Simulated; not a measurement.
# Pb4Br8, a composed functional: a self-consistent calculation at fixed positions

Program: an electronic-structure code (development build), plane waves with its own PAW datasets. The cell is strained, with displaced atoms. It was generated, and needn't be a real material.

## Input

Lengths are in Å, energies in eV and positions fractional. Keys for the starting density, mixing and convergence are left out.

```yaml
crystal:
  lattice:
    - [9.52294, -0.026617, -0.005301]
    - [-0.022686, 8.110948, -0.013369]
    - [-0.002669, -0.007899, 4.772852]
  atoms:
    - { symbol: Pb, position: [0.011392, 0.259243, 0.306709] }
    - { symbol: Pb, position: [0.888487, 0.734056, 0.735483] }
    - { symbol: Pb, position: [0.550512, 0.226284, 0.763488] }
    - { symbol: Pb, position: [0.403043, 0.757772, 0.234861] }
    - { symbol: Br, position: [0.031368, 0.906493, 0.192838] }
    - { symbol: Br, position: [0.942253, 0.115335, 0.74743] }
    - { symbol: Br, position: [0.632312, 0.646082, 0.714383] }
    - { symbol: Br, position: [0.367922, 0.343542, 0.248841] }
    - { symbol: Br, position: [0.844389, 0.513627, 0.193868] }
    - { symbol: Br, position: [0.169898, 0.520222, 0.776419] }
    - { symbol: Br, position: [0.350325, 0.03441, 0.736702] }
    - { symbol: Br, position: [0.664741, 0.975799, 0.252419] }
kpoints:
  mp_grid: { grid: [2, 3, 4], shift: [0.5, 0.5, 0.0] }
magnetization:
  spin_polarized: false
scf:
  occupations: { method: cold, width: 0.0127 }
  lower_state_search: "off"
hamiltonian:
  pseudopotentials: { kind: paw }
  xc: { exchange: { b88: 0.34, slater: 0.66 }, correlation: pbe }
basis:
  ecutwfc: 420
```

## Result

- Free energy: -68249.0067 eV per cell, -5687.4172 eV per atom (its zero depends on the PAW datasets)
- Energy extrapolated to zero smearing: -68249.0067 eV per cell
- Valence electrons: 112
- k-points at the start of the run: 12
- Spin: not polarised

Electrons near each atom are the smooth valence density's integral over a sphere (radii in Å: Pb 1.40, Br 1.40). The spheres may overlap, only waves up to 11 Å⁻¹ are summed, and the values aren't ionic charges.

| Atom | Electrons |
|---|---|
| Pb 1 | 12.00 |
| Pb 2 | 11.92 |
| Pb 3 | 11.90 |
| Pb 4 | 11.67 |
| Br 5 | 6.08 |
| Br 6 | 6.18 |
| Br 7 | 6.10 |
| Br 8 | 5.97 |
| Br 9 | 6.10 |
| Br 10 | 5.96 |
| Br 11 | 6.11 |
| Br 12 | 5.98 |

Long-wave Fourier components of the smooth valence density, as the integral over the cell of the density times exp(-iG·r), in electrons:

| h k l | d, Å | Re | Im |
|---|---|---|---|
| 1 0 0 | 9.523 | 3.28 | 5.06 |
| 0 1 0 | 8.111 | 2.88 | 0.06 |
| 1 -1 0 | 6.192 | 1.86 | 1.19 |
| 1 1 0 | 6.158 | -7.14 | -0.03 |
| 0 0 1 | 4.773 | -0.07 | 1.04 |
| 2 0 0 | 4.761 | 23.1 | 14.2 |
| 1 0 -1 | 4.269 | 7.63 | 2.57 |
| 1 0 1 | 4.265 | -11.6 | -4.27 |
| 0 1 -1 | 4.119 | -0.39 | 3.01 |
| 2 -1 0 | 4.116 | 21.2 | 12.2 |
| 0 1 1 | 4.107 | -0.47 | 2.81 |
| 2 1 0 | 4.096 | -6.21 | -12.9 |
| 0 2 0 | 4.055 | -21.3 | -5.41 |
| 1 -1 1 | 3.783 | 22.5 | 0.82 |

This state isn't known to be the ground state.
